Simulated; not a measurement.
# S4Al2Cu2, a composed functional: a self-consistent calculation at fixed positions

Program: an electronic-structure code (development build), plane waves with its own PAW datasets. The cell is a slab in vacuum. It was generated, and needn't be a real material.

## Input

Lengths are in Å, energies in eV and positions fractional. Keys for the starting density, mixing and convergence are left out.

```yaml
crystal:
  lattice:
    - [5.260917, 0.0, 0.0]
    - [0.113413, 5.580876, 0.0]
    - [0.0, 0.0, 16.865977]
  atoms:
    - { symbol: S, position: [0.456254, 0.452888, 0.029791] }
    - { symbol: S, position: [0.93402, 0.468012, 0.187364] }
    - { symbol: S, position: [0.900866, 0.938736, 0.040716] }
    - { symbol: S, position: [0.441767, 0.965388, 0.183716] }
    - { symbol: Al, position: [0.69228, 0.723963, 0.10304] }
    - { symbol: Al, position: [0.714095, 0.196534, 0.274093] }
    - { symbol: Cu, position: [0.173014, 0.218933, 0.114253] }
    - { symbol: Cu, position: [0.202075, 0.730429, 0.279492] }
kpoints:
  mp_grid: { grid: [4, 3, 1], shift: [0.0, 0.5, 0.0] }
magnetization:
  spin_polarized: false
scf:
  occupations: { method: fermi_dirac }
  lower_state_search: "off"
hamiltonian:
  pseudopotentials: { kind: paw }
  xc:
    exchange: { pbe: { weight: 1.0, kappa: 1.075, mu: 0.2795 } }
    correlation: pbe
basis:
  ecutwfc: 420
```

## Result

- Free energy: -18067.2215 eV per cell, -2258.4027 eV per atom (its zero depends on the PAW datasets)
- Energy extrapolated to zero smearing: -18067.1049 eV per cell
- Valence electrons: 68
- k-points at the start of the run: 7
- Spin: not polarised

Electrons near each atom are the smooth valence density's integral over a sphere (radii in Å: S 1.32, Al 1.40, Cu 1.40). The spheres may overlap, only waves up to 11 Å⁻¹ are summed, and the values aren't ionic charges.

| Atom | Electrons |
|---|---|
| S 1 | 5.13 |
| S 2 | 5.42 |
| S 3 | 5.39 |
| S 4 | 5.41 |
| Al 5 | 2.76 |
| Al 6 | 1.75 |
| Cu 7 | 18.52 |
| Cu 8 | 18.04 |

Long-wave Fourier components of the smooth valence density, as its integral over the cell times exp(-iG·r), in electrons:

| h k l | d, Å | Re | Im |
|---|---|---|---|
| 0 0 1 | 16.866 | 28.7 | -48.5 |
| 0 0 2 | 8.433 | -13.7 | -25.5 |
| 0 0 3 | 5.622 | -1.76 | -2.30 |
| 0 1 0 | 5.581 | 1.45 | 0.76 |
| 0 1 1 | 5.298 | 7.84 | -14.5 |
| 0 1 -1 | 5.298 | -2.88 | -13.0 |
| 1 0 0 | 5.260 | 11.4 | -26.7 |
| 1 0 1 | 5.021 | -19.0 | -15.6 |
| 1 0 -1 | 5.021 | 26.6 | 3.54 |
| 0 1 2 | 4.654 | -18.4 | -20.0 |
| 0 1 -2 | 4.654 | 21.7 | -11.7 |
| 1 0 2 | 4.463 | -11.5 | 7.33 |
| 1 0 -2 | 4.463 | 2.95 | 18.4 |
| 0 0 4 | 4.216 | 0.85 | -14.8 |

This state isn't known to be the ground state.
